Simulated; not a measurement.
# Na4Cd4Sb4, PBE: a self-consistent calculation at fixed positions

Program: an electronic-structure code (development build), plane waves with its own PAW datasets. The cell is disordered. It was generated, and needn't be a real material.

## Input

Lengths are in Å, energies in eV and positions fractional. Keys for the starting density, mixing and convergence are left out.

```yaml
crystal:
  lattice:
    - [6.449549, 0.225613, 0.554448]
    - [-1.692225, 8.294675, -0.316412]
    - [0.972834, 1.045637, 6.697339]
  atoms:
    - { symbol: Na, position: [0.078738, 0.18025, 0.099123] }
    - { symbol: Na, position: [0.608787, 0.762738, 0.91932] }
    - { symbol: Na, position: [0.485152, 0.206492, 0.347752] }
    - { symbol: Na, position: [0.022027, 0.776153, 0.146486] }
    - { symbol: Cd, position: [0.816158, 0.452344, 0.99078] }
    - { symbol: Cd, position: [0.017034, 0.272848, 0.551568] }
    - { symbol: Cd, position: [0.546536, 0.205255, 0.800226] }
    - { symbol: Cd, position: [0.290036, 0.492309, 0.77097] }
    - { symbol: Sb, position: [0.734589, 0.514425, 0.502718] }
    - { symbol: Sb, position: [0.756557, 0.955831, 0.477913] }
    - { symbol: Sb, position: [0.152804, 0.973372, 0.711119] }
    - { symbol: Sb, position: [0.347687, 0.757677, 0.425803] }
kpoints:
  mp_grid: { grid: [3, 2, 3], shift: [0.5, 0.5, 0.0] }
magnetization:
  spin_polarized: false
scf:
  occupations: { method: fermi_dirac }
  lower_state_search: "off"
hamiltonian:
  pseudopotentials: { kind: paw }
  xc: pbe
basis:
  ecutwfc: 420
```

## Result

- Free energy: -64901.7461 eV per cell, -5408.4788 eV per atom (its zero depends on the PAW datasets)
- Energy extrapolated to zero smearing: -64901.6487 eV per cell
- Valence electrons: 176
- k-points at the start of the run: 9
- Spin: not polarised

Electrons near each atom are the smooth valence density's integral over a sphere (radii in Å: Na 1.40, Cd 1.40, Sb 1.40). The spheres may overlap, only waves up to 11 Å⁻¹ are summed, and the values aren't ionic charges.

| Atom | Electrons |
|---|---|
| Na 1 | 8.27 |
| Na 2 | 8.21 |
| Na 3 | 8.28 |
| Na 4 | 8.29 |
| Cd 5 | 18.64 |
| Cd 6 | 18.70 |
| Cd 7 | 18.67 |
| Cd 8 | 18.69 |
| Sb 9 | 13.00 |
| Sb 10 | 13.04 |
| Sb 11 | 13.02 |
| Sb 12 | 12.99 |

Long-wave Fourier components of the smooth valence density, as the integral over the cell of the density times exp(-iG·r), in electrons:

| h k l | d, Å | Re | Im |
|---|---|---|---|
| 0 1 0 | 8.282 | -12.5 | -21.1 |
| 0 0 1 | 6.608 | -18.3 | 33.4 |
| 1 0 0 | 6.184 | 3.55 | 6.41 |
| 0 1 1 | 5.523 | 3.37 | -9.21 |
| 1 -1 0 | 5.490 | -5.72 | -3.30 |
| 1 0 1 | 5.209 | 12.1 | -6.09 |
| 0 1 -1 | 4.869 | -32.6 | 9.06 |
| 1 1 0 | 4.551 | 5.97 | -14.0 |
| 1 -1 1 | 4.537 | -5.88 | -20.2 |
| 1 1 1 | 4.292 | -16.0 | 8.12 |
| 0 2 0 | 4.141 | -5.30 | 9.11 |
| 1 0 -1 | 4.041 | -11.1 | 15.3 |
| 1 -1 -1 | 3.966 | 4.15 | -26.1 |
| 1 -2 0 | 3.797 | 18.1 | -3.93 |

This state isn't known to be the ground state.
